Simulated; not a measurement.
# Y2As2O8, a composed functional: a self-consistent calculation at fixed positions

Program: an electronic-structure code (development build), plane waves with its own PAW datasets. The cell is strained, with displaced atoms. It was generated, and needn't be a real material.

## Input

Lengths are in Å, energies in eV and positions fractional. Keys for the starting density, mixing and convergence are left out.

```yaml
crystal:
  lattice:
    - [-3.414994, 3.510715, 3.185715]
    - [3.394481, -3.569239, 3.227491]
    - [3.347912, 3.502157, -3.250036]
  atoms:
    - { symbol: "Y", position: [0.995604, 0.996951, 0.002532] }
    - { symbol: "Y", position: [0.747239, 0.247769, 0.499574] }
    - { symbol: As, position: [0.499274, 0.49938, 0.994498] }
    - { symbol: As, position: [0.253168, 0.747721, 0.496531] }
    - { symbol: O, position: [0.477347, 0.298023, 0.172358] }
    - { symbol: O, position: [0.05168, 0.377885, 0.320219] }
    - { symbol: O, position: [0.130702, 0.30097, 0.824232] }
    - { symbol: O, position: [0.041154, 0.723055, 0.674527] }
    - { symbol: O, position: [0.269694, 0.944725, 0.323691] }
    - { symbol: O, position: [0.696577, 0.526642, 0.832582] }
    - { symbol: O, position: [0.639562, 0.95829, 0.68639] }
    - { symbol: O, position: [0.703752, 0.879633, 0.182022] }
kpoints:
  mp_grid: { grid: [4, 4, 4], shift: [0.5, 0.5, 0.0] }
magnetization:
  spin_polarized: false
scf:
  occupations: { method: fermi_dirac }
  lower_state_search: "off"
hamiltonian:
  pseudopotentials: { kind: paw }
  xc: { exchange: slater, correlation: lda }
basis:
  ecutwfc: 420
```

## Result

- Free energy: -21488.0358 eV per cell, -1790.6697 eV per atom (its zero depends on the PAW datasets)
- Energy extrapolated to zero smearing: -21488.0358 eV per cell
- Valence electrons: 100
- k-points at the start of the run: 32
- Spin: not polarised

Electrons near each atom are the smooth valence density's integral over a sphere (radii in Å: Y 1.40, As 1.40, O 0.95). The spheres may overlap, only waves up to 11 Å⁻¹ are summed, and the values aren't ionic charges.

| Atom | Electrons |
|---|---|
| Y 1 | 9.23 |
| Y 2 | 9.17 |
| As 3 | 16.14 |
| As 4 | 15.73 |
| O 5 | 5.69 |
| O 6 | 5.78 |
| O 7 | 5.74 |
| O 8 | 5.71 |
| O 9 | 5.72 |
| O 10 | 5.83 |
| O 11 | 5.69 |
| O 12 | 5.77 |

Long-wave Fourier components of the smooth valence density, as the integral over the cell of the density times exp(-iG·r), in electrons:

| h k l | d, Å | Re | Im |
|---|---|---|---|
| 1 -1 0 | 4.908 | 0.53 | 0.37 |
| 0 0 1 | 4.812 | 0.61 | -0.11 |
| 0 1 -1 | 4.776 | -4.15 | -3.38 |
| 1 0 0 | 4.689 | -3.55 | -2.99 |
| 1 0 -1 | 4.662 | -3.32 | 4.42 |
| 0 1 0 | 4.630 | -3.67 | 3.65 |
| 1 -1 1 | 3.506 | 41.3 | 0.79 |
| 1 -1 -1 | 3.371 | 40.5 | -1.44 |
| 1 1 -1 | 3.206 | 0.34 | 0.23 |
| 1 -2 1 | 2.832 | -13.0 | -13.1 |
| 2 -1 0 | 2.802 | -12.2 | 12.6 |
| 0 1 -2 | 2.802 | -12.2 | 13.1 |
| 1 -2 0 | 2.765 | -12.3 | 12.4 |
| 2 -1 -1 | 2.761 | -13.5 | -11.4 |

This state isn't known to be the ground state.
